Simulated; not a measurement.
# Ni2Si2Er, PBE +U: a self-consistent calculation at fixed positions

Program: an electronic-structure code (development build), plane waves with its own PAW datasets. The cell is a crystal's, with a point defect. It was generated, and needn't be a real material.

## Input

Lengths are in Å, energies in eV and positions fractional. Keys for the starting density, mixing and convergence are left out.

```yaml
crystal:
  lattice:
    - [0.034441, 3.800836, 0.030515]
    - [3.621199, 0.034441, -0.12458]
    - [1.986531, 1.878764, -5.048184]
  atoms:
    - { symbol: Ni, position: [0.786246, 0.219505, 0.514844], spin: 2.0 }
    - { symbol: Si, position: [0.247774, 0.712696, 0.508708], spin: 0.0 }
    - { symbol: Si, position: [0.349883, 0.368242, 0.244634], spin: 0.0 }
    - { symbol: Ni, position: [0.679987, 0.595576, 0.716446], spin: 2.0 }
    - { symbol: Er, position: [0.950021, 0.9097, 0.00087], spin: 3.0 }
kpoints:
  mp_grid: { grid: [5, 5, 4], shift: [0.5, 0.0, 0.0] }
magnetization:
  spin_polarized: true
scf:
  occupations: { method: fermi_dirac }
hamiltonian:
  pseudopotentials: { kind: paw }
  xc: pbe
  hubbard:
    projectors: all-electron-ortho-atomic
    sites:
      - { species: Er, l: f, u_eff: 3.9 }
      - { species: Ni, l: d, u_eff: 6.28 }
basis:
  ecutwfc: 420
```

## Result

- Free energy: -25032.4926 eV per cell, -5006.4985 eV per atom (its zero depends on the PAW datasets)
- Energy extrapolated to zero smearing: -25032.4397 eV per cell
- Valence electrons: 66
- k-points at the start of the run: 51
- Spin: collinear
- Total spin moment of the cell: about 3.0 μB

Electrons near each atom are the smooth valence density's integral over a sphere (radii in Å: Ni 1.38, Si 1.40, Er 1.40). The spheres may overlap, only waves up to 11 Å⁻¹ are summed, and the values aren't ionic charges. The spin moments are the program's own, from other spheres that don't overlap.

| Atom | Electrons | Spin moment, μB |
|---|---|---|
| Ni 1 | 18.68 | 0.03 |
| Si 2 | 4.20 | 0.00 |
| Si 3 | 4.09 | 0.00 |
| Ni 4 | 18.75 | 0.03 |
| Er 5 | 20.00 | 2.94 |

Long-wave Fourier components of the smooth valence density, as its integral over the cell times exp(-iG·r), in electrons:

| h k l | d, Å | Re | Im |
|---|---|---|---|
| 0 0 1 | 4.992 | -3.60 | 14.8 |
| 1 0 0 | 3.571 | 11.3 | 29.8 |
| 1 0 1 | 3.532 | -2.59 | -15.5 |
| 0 1 1 | 3.474 | 5.37 | 8.92 |
| 0 1 0 | 3.329 | 2.44 | 2.61 |
| 1 1 1 | 2.645 | 8.45 | 12.4 |
| 1 -1 0 | 2.594 | 11.8 | -4.23 |
| 0 1 2 | 2.534 | 23.5 | -6.97 |
| 1 0 -1 | 2.525 | 22.9 | -5.38 |
| 0 0 2 | 2.496 | 13.3 | -7.55 |
| 1 0 2 | 2.483 | 26.5 | 6.89 |
| 1 1 2 | 2.373 | 16.9 | 17.7 |
| 0 1 -1 | 2.371 | 15.8 | 25.6 |
| 1 -1 -1 | 2.360 | 15.1 | -15.3 |

This state isn't known to be the ground state. An open f shell has many self-consistent states, and a run often ends in a higher one.
